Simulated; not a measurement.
# Ba2O6Ce2, PBE: a self-consistent calculation at fixed positions

Program: an electronic-structure code (development build), plane waves with its own PAW datasets. The cell is strained, with displaced atoms. It was generated, and needn't be a real material.

## Input

Lengths are in Å, energies in eV and positions fractional. Keys for the starting density, mixing and convergence are left out.

```yaml
crystal:
  lattice:
    - [6.078501, -0.036313, -0.105191]
    - [2.997656, 5.167255, 0.069004]
    - [2.93266, 1.82103, 5.093011]
  atoms:
    - { symbol: Ba, position: [0.250789, 0.251853, 0.253974] }
    - { symbol: Ba, position: [0.752908, 0.767139, 0.745196] }
    - { symbol: O, position: [0.791531, 0.707319, 0.248685] }
    - { symbol: O, position: [0.250934, 0.804375, 0.705762] }
    - { symbol: O, position: [0.703966, 0.250057, 0.797052] }
    - { symbol: O, position: [0.201926, 0.301724, 0.740453] }
    - { symbol: O, position: [0.746607, 0.20217, 0.306315] }
    - { symbol: O, position: [0.299215, 0.745944, 0.201408] }
    - { symbol: Ce, position: [0.997514, 0.014516, 0.993535] }
    - { symbol: Ce, position: [0.498011, 0.497681, 0.5089] }
kpoints:
  mp_grid: { grid: [4, 4, 4], shift: [0.0, 0.0, 0.0] }
magnetization:
  spin_polarized: true
  magnetic_field: -95.27
scf:
  occupations: { method: methfessel_paxton, width: 0.0358 }
hamiltonian:
  pseudopotentials: { kind: paw }
  xc: pbe
basis:
  ecutwfc: 420
```

## Result

- Free energy: -28470.7158 eV per cell, -2847.0716 eV per atom (its zero depends on the PAW datasets)
- Energy extrapolated to zero smearing: -28470.7158 eV per cell
- Valence electrons: 80
- k-points at the start of the run: 36
- Spin: collinear, with every site's spin moment under 0.01 μB

Electrons near each atom are the smooth valence density's integral over a sphere (radii in Å: Ba 1.40, O 0.95, Ce 1.40). The spheres may overlap, only waves up to 11 Å⁻¹ are summed, and the values aren't ionic charges.

| Atom | Electrons |
|---|---|
| Ba 1 | 7.36 |
| Ba 2 | 7.37 |
| O 3 | 5.67 |
| O 4 | 5.69 |
| O 5 | 5.75 |
| O 6 | 5.72 |
| O 7 | 5.69 |
| O 8 | 5.69 |
| Ce 9 | 9.86 |
| Ce 10 | 9.87 |

Long-wave Fourier components of the smooth valence density, as its integral over the cell times exp(-iG·r), in electrons:

| h k l | d, Å | Re | Im |
|---|---|---|---|
| 0 0 1 | 5.099 | -0.82 | 0.89 |
| 1 0 0 | 5.066 | -0.26 | 0.12 |
| 1 1 1 | 4.922 | 0.14 | -0.04 |
| 0 1 0 | 4.842 | 0.69 | -0.80 |
| 0 1 1 | 4.382 | 13.1 | 0.87 |
| 1 1 0 | 4.322 | 13.0 | 0.43 |
| 1 0 1 | 4.236 | 12.9 | 0.49 |
| 1 0 -1 | 3.176 | 7.35 | -0.29 |
| 1 1 2 | 3.072 | 8.35 | 0.38 |
| 2 1 1 | 3.038 | 8.01 | -1.53 |
| 1 -1 0 | 3.019 | 6.45 | 1.15 |
| 0 1 -1 | 3.013 | 6.06 | -0.10 |
| 1 2 1 | 2.986 | 7.67 | -0.70 |
| 0 1 2 | 2.688 | 9.53 | 0.28 |

This state isn't known to be the ground state. An open f shell has many self-consistent states, and a run often ends in a higher one.
